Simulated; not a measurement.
# YbOs2Si2, PBE +U: a self-consistent calculation at fixed positions

Program: an electronic-structure code (development build), plane waves with its own PAW datasets. The cell matches entry 1538237 of the Crystallography Open Database, at 0.989 times its volume per atom.

## Input

Lengths are in Å, energies in eV and positions fractional. Keys for the starting density, mixing and convergence are left out.

```yaml
crystal:
  lattice:
    - [-2.05011349, 2.05011349, 4.79043965]
    - [2.05011349, -2.05011349, 4.79043965]
    - [2.05011349, 2.05011349, -4.79043965]
  atoms:
    - { symbol: Yb, position: [0.0, 0.0, 0.0] }
    - { symbol: Os, position: [0.75, 0.25, 0.5] }
    - { symbol: Os, position: [0.25, 0.75, 0.5] }
    - { symbol: Si, position: [0.375, 0.375, 0.0] }
    - { symbol: Si, position: [0.625, 0.625, 0.0] }
kpoints:
  mp_grid: { grid: [5, 5, 6], shift: [0.5, 0.5, 0.0] }
magnetization:
  spin_polarized: true
scf:
  occupations: { method: cold, width: 0.0302 }
hamiltonian:
  pseudopotentials: { kind: paw }
  xc: pbe
  hubbard:
    projectors: all-electron-ortho-atomic
    sites: [{ species: Yb, l: f, u_eff: 6.31 }]
basis:
  ecutwfc: 420
```

## Result

- Free energy: -37837.7779 eV per cell, -7567.5556 eV per atom (its zero depends on the PAW datasets)
- Energy extrapolated to zero smearing: -37837.7779 eV per cell
- Valence electrons: 64
- k-points at the start of the run: 48
- Spin: collinear, with every site's spin moment under 0.01 μB

Electrons near each atom are the smooth valence density's integral over a sphere (radii in Å: Yb 1.40, Os 1.40, Si 1.40). The spheres may overlap, only waves up to 11 Å⁻¹ are summed, and the values aren't ionic charges.

| Atom | Electrons |
|---|---|
| Yb 1 | 22.21 |
| Os 2 | 15.21 |
| Os 3 | 15.21 |
| Si 4 | 4.25 |
| Si 5 | 4.25 |

Eigenvalues of the Hubbard occupation matrices (spin up; spin down):

- Yb 1 4f: 0.98 0.98 0.98 0.99 0.99 1.00 1.00; 0.98 0.98 0.98 0.99 0.99 1.00 1.00

Long-wave Fourier components of the smooth valence density, as its integral over the cell times exp(-iG·r), in electrons:

| h k l | d, Å | Re | Im |
|---|---|---|---|
| 1 1 -1 | 4.790 | -5.18 | 0.00 |
| 0 1 0 | 3.769 | 16.0 | 0.00 |
| 0 1 -1 | 3.769 | 16.0 | 0.00 |
| 1 0 0 | 3.769 | 16.0 | 0.00 |
| 1 0 -1 | 3.769 | 16.0 | 0.00 |
| 0 0 1 | 2.899 | 0.63 | 0.00 |
| 1 -1 0 | 2.899 | 0.65 | 0.00 |
| 2 1 -2 | 2.519 | 15.6 | 0.00 |
| 1 2 -2 | 2.519 | 15.6 | 0.00 |
| 1 2 -1 | 2.519 | 15.6 | 0.00 |
| 2 1 -1 | 2.519 | 15.6 | 0.00 |
| 0 2 -1 | 2.480 | 29.0 | 0.00 |
| 1 1 0 | 2.480 | 29.0 | 0.00 |
| 1 1 -2 | 2.480 | 29.0 | 0.00 |

This state isn't known to be the ground state.
